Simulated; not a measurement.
# MgCNi3, PBEsol +U with spin-orbit coupling: a self-consistent calculation at fixed positions

Program: an electronic-structure code (development build), plane waves with its own PAW datasets. The cell is strained, with displaced atoms. It was generated, and needn't be a real material.

## Input

Lengths are in Å, energies in eV and positions fractional. Keys for the starting density, mixing and convergence are left out.

```yaml
crystal:
  lattice:
    - [3.773451, -0.103423, 0.059006]
    - [-0.103423, 3.624929, -0.057659]
    - [0.059006, -0.057659, 3.907794]
  atoms:
    - { symbol: Mg, position: [0.003271, 0.009389, 0.010635] }
    - { symbol: C, position: [0.503349, 0.496094, 0.504719] }
    - { symbol: Ni, position: [0.001057, 0.489743, 0.512737], spin: 2, spin_axis: [0.0151, -0.01475, 0.99978] }
    - { symbol: Ni, position: [0.496681, 0.995567, 0.479992], spin: 2, spin_axis: [0.0151, -0.01475, 0.99978] }
    - { symbol: Ni, position: [0.487827, 0.473414, 0.017146], spin: 2, spin_axis: [0.0151, -0.01475, 0.99978] }
kpoints:
  mp_grid: { grid: [5, 5, 5], shift: [0.5, 0.5, 0.5] }
magnetization:
  noncollinear: true
  spin_orbit: true
scf:
  occupations: { method: fermi_dirac }
hamiltonian:
  pseudopotentials: { kind: paw_fr }
  xc: pbesol
  hubbard:
    projectors: all-electron-ortho-atomic
    sites: [{ species: Ni, l: d, u_eff: 1.56 }]
basis:
  ecutwfc: 420
```

## Result

- Free energy: -19573.0176 eV per cell, -3914.6035 eV per atom (its zero depends on the PAW datasets)
- Energy extrapolated to zero smearing: -19572.9635 eV per cell
- Valence electrons: 68
- k-points at the start of the run: 125
- Spin: spinor wavefunctions, with every site's spin moment under 0.01 μB

Electrons near each atom are the smooth valence density's integral over a sphere (radii in Å: Mg 1.40, C 1.06, Ni 1.38). The spheres may overlap, only waves up to 11 Å⁻¹ are summed, and the values aren't ionic charges.

| Atom | Electrons |
|---|---|
| Mg 1 | 9.32 |
| C 2 | 4.23 |
| Ni 3 | 18.34 |
| Ni 4 | 18.56 |
| Ni 5 | 18.19 |

Eigenvalues of the Hubbard occupation matrices (spin and orbital together):

- Ni 3 3d: 0.81 0.81 0.85 0.85 0.89 0.89 0.95 0.95 0.96 0.96
- Ni 4 3d: 0.81 0.81 0.85 0.85 0.87 0.87 0.95 0.95 0.96 0.96
- Ni 5 3d: 0.82 0.82 0.87 0.87 0.89 0.89 0.94 0.94 0.96 0.96

Long-wave Fourier components of the smooth valence density, as its integral over the cell times exp(-iG·r), in electrons:

| h k l | d, Å | Re | Im |
|---|---|---|---|
| 0 0 1 | 3.905 | -9.98 | -2.78 |
| 1 0 0 | 3.768 | -9.87 | -1.67 |
| 0 1 0 | 3.620 | -9.53 | -3.53 |
| 1 0 1 | 2.752 | -4.29 | 2.73 |
| 0 1 -1 | 2.694 | -3.73 | -0.24 |
| 1 -1 0 | 2.685 | -4.15 | 0.01 |
| 1 0 -1 | 2.672 | -3.97 | -4.33 |
| 0 1 1 | 2.617 | -3.99 | -3.76 |
| 1 1 0 | 2.541 | -4.42 | 1.15 |
| 1 -1 1 | 2.258 | 38.7 | -2.70 |
| 1 -1 -1 | 2.170 | 37.9 | -0.52 |
| 1 1 -1 | 2.131 | 36.8 | 4.35 |
| 1 1 1 | 2.129 | 37.2 | 2.31 |
| 0 0 2 | 1.952 | 36.8 | -2.12 |

This state isn't known to be the ground state.
